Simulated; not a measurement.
# O7Be3Te, r2SCAN: a self-consistent calculation at fixed positions

Program: an electronic-structure code (development build), plane waves with its own PAW datasets. The cell is a crystal's, with a point defect. It was generated, and needn't be a real material.

## Input

Lengths are in Å, energies in eV and positions fractional. Keys for the starting density, mixing and convergence are left out.

```yaml
crystal:
  lattice:
    - [0.008758, 3.884155, 3.902866]
    - [3.916165, -0.014799, 3.926423]
    - [3.885916, 3.877463, 0.01545]
  atoms:
    - { symbol: O, position: [0.747965, 0.733475, 0.753487] }
    - { symbol: O, position: [0.758892, 0.238159, 0.239209] }
    - { symbol: O, position: [0.760986, 0.234335, 0.746922] }
    - { symbol: O, position: [0.247791, 0.719858, 0.752171] }
    - { symbol: O, position: [0.26035, 0.753666, 0.245125] }
    - { symbol: O, position: [0.748479, 0.756731, 0.231091] }
    - { symbol: O, position: [0.252218, 0.242482, 0.737672] }
    - { symbol: Be, position: [0.593932, 0.638589, 0.656679] }
    - { symbol: Be, position: [0.111279, 0.608499, 0.660001] }
    - { symbol: Be, position: [0.650395, 0.63928, 0.111974] }
    - { symbol: Te, position: [0.997911, 0.998702, 0.984365] }
kpoints:
  mp_grid: { grid: [4, 4, 4], shift: [0.0, 0.5, 0.5] }
magnetization:
  spin_polarized: false
scf:
  occupations: { method: cold, width: 0.0245 }
  lower_state_search: "off"
hamiltonian:
  pseudopotentials: { kind: paw }
  xc: r2scan
basis:
  ecutwfc: 500
```

## Result

- Free energy: -11253.8667 eV per cell, -1023.0788 eV per atom (its zero depends on the PAW datasets)
- Energy extrapolated to zero smearing: -11253.8665 eV per cell
- Valence electrons: 64
- k-points at the start of the run: 32
- Spin: not polarised

Electrons near each atom are the smooth valence density's integral over a sphere (radii in Å: O 0.95, Be 1.31, Te 1.40). The spheres may overlap, only waves up to 11 Å⁻¹ are summed, and the values aren't ionic charges.

| Atom | Electrons |
|---|---|
| O 1 | 5.82 |
| O 2 | 5.60 |
| O 3 | 5.69 |
| O 4 | 5.91 |
| O 5 | 5.68 |
| O 6 | 5.87 |
| O 7 | 5.65 |
| Be 8 | 3.77 |
| Be 9 | 4.15 |
| Be 10 | 4.19 |
| Te 11 | 15.14 |

Long-wave Fourier components of the smooth valence density, as its integral over the cell times exp(-iG·r), in electrons:

| h k l | d, Å | Re | Im |
|---|---|---|---|
| 0 1 0 | 4.527 | 9.79 | 7.53 |
| 1 1 1 | 4.504 | 10.4 | -4.56 |
| 1 0 0 | 4.490 | 11.3 | 6.20 |
| 0 0 1 | 4.480 | 12.2 | 7.55 |
| 1 1 0 | 3.907 | 15.5 | -0.31 |
| 0 1 1 | 3.897 | 15.5 | 0.03 |
| 1 0 1 | 3.888 | 15.8 | 3.54 |
| 1 2 1 | 2.773 | 4.74 | -0.94 |
| 1 -1 0 | 2.760 | 4.71 | 1.90 |
| 0 1 -1 | 2.759 | 4.49 | 1.65 |
| 2 1 1 | 2.753 | 3.83 | 2.18 |
| 1 0 -1 | 2.745 | 3.83 | 0.04 |
| 1 1 2 | 2.745 | 3.73 | 2.28 |
| 1 2 0 | 2.363 | 7.69 | -3.66 |

This state isn't known to be the ground state.
